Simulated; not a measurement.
# H4Mn2Ni2, a composed functional: a self-consistent calculation at fixed positions

Program: an electronic-structure code (development build), plane waves with its own PAW datasets. The cell is a known structure type with other elements put in, at an estimated volume. It was generated, and needn't be a real material.

## Input

Lengths are in Å, energies in eV and positions fractional. Keys for the starting density, mixing and convergence are left out.

```yaml
crystal:
  lattice:
    - [4.62409361, 0.0, 0.0]
    - [-0.56621575, 4.57841286, 0.0]
    - [0.0, 0.0, 2.78447426]
  atoms:
    - { symbol: H, position: [0.0, 0.0, 0.0] }
    - { symbol: Mn, position: [0.274, 0.231, 0.5] }
    - { symbol: Mn, position: [0.726, 0.769, 0.5] }
    - { symbol: H, position: [0.5, 0.0, 0.0] }
    - { symbol: H, position: [0.0, 0.5, 0.5] }
    - { symbol: H, position: [0.5, 0.5, 0.0] }
    - { symbol: Ni, position: [0.2, 0.736, 0.0] }
    - { symbol: Ni, position: [0.8, 0.264, 0.0] }
kpoints:
  mp_grid: { grid: [4, 4, 6], shift: [0.5, 0.5, 0.0] }
magnetization:
  spin_polarized: false
scf:
  occupations: { method: fermi_dirac }
  lower_state_search: "off"
hamiltonian:
  pseudopotentials: { kind: paw }
  xc: { exchange: { b88: 0.17, rpbe: 0.83 }, correlation: lda }
basis:
  ecutwfc: 420
```

## Result

- Free energy: -19675.6562 eV per cell, -2459.4570 eV per atom (its zero depends on the PAW datasets)
- Energy extrapolated to zero smearing: -19675.4820 eV per cell
- Valence electrons: 70
- k-points at the start of the run: 32
- Spin: not polarised

Electrons near each atom are the smooth valence density's integral over a sphere (radii in Å: H 0.66, Mn 1.40, Ni 1.38). The spheres may overlap, only waves up to 11 Å⁻¹ are summed, and the values aren't ionic charges.

| Atom | Electrons |
|---|---|
| H 1 | 0.75 |
| Mn 2 | 14.55 |
| Mn 3 | 14.55 |
| H 4 | 0.70 |
| H 5 | 0.70 |
| H 6 | 0.68 |
| Ni 7 | 17.98 |
| Ni 8 | 17.98 |

Long-wave Fourier components of the smooth valence density, as its integral over the cell times exp(-iG·r), in electrons:

| h k l | d, Å | Re | Im |
|---|---|---|---|
| 1 0 0 | 4.589 | 5.99 | 0.00 |
| 0 1 0 | 4.578 | 0.24 | 0.00 |
| 1 -1 0 | 3.461 | -6.50 | 0.00 |
| 1 1 0 | 3.059 | 4.26 | 0.00 |
| 0 0 1 | 2.784 | 7.61 | 0.00 |
| 1 0 1 | 2.381 | 8.98 | 0.00 |
| 1 0 -1 | 2.381 | 8.98 | 0.00 |
| 0 1 1 | 2.379 | -3.10 | 0.00 |
| 0 1 -1 | 2.379 | -3.10 | 0.00 |
| 2 0 0 | 2.295 | -33.2 | 0.00 |
| 0 2 0 | 2.289 | -37.5 | 0.00 |
| 1 -1 1 | 2.169 | -36.5 | 0.00 |
| 1 -1 -1 | 2.169 | -36.5 | 0.00 |
| 2 -1 0 | 2.160 | -18.1 | 0.00 |

This state isn't known to be the ground state.
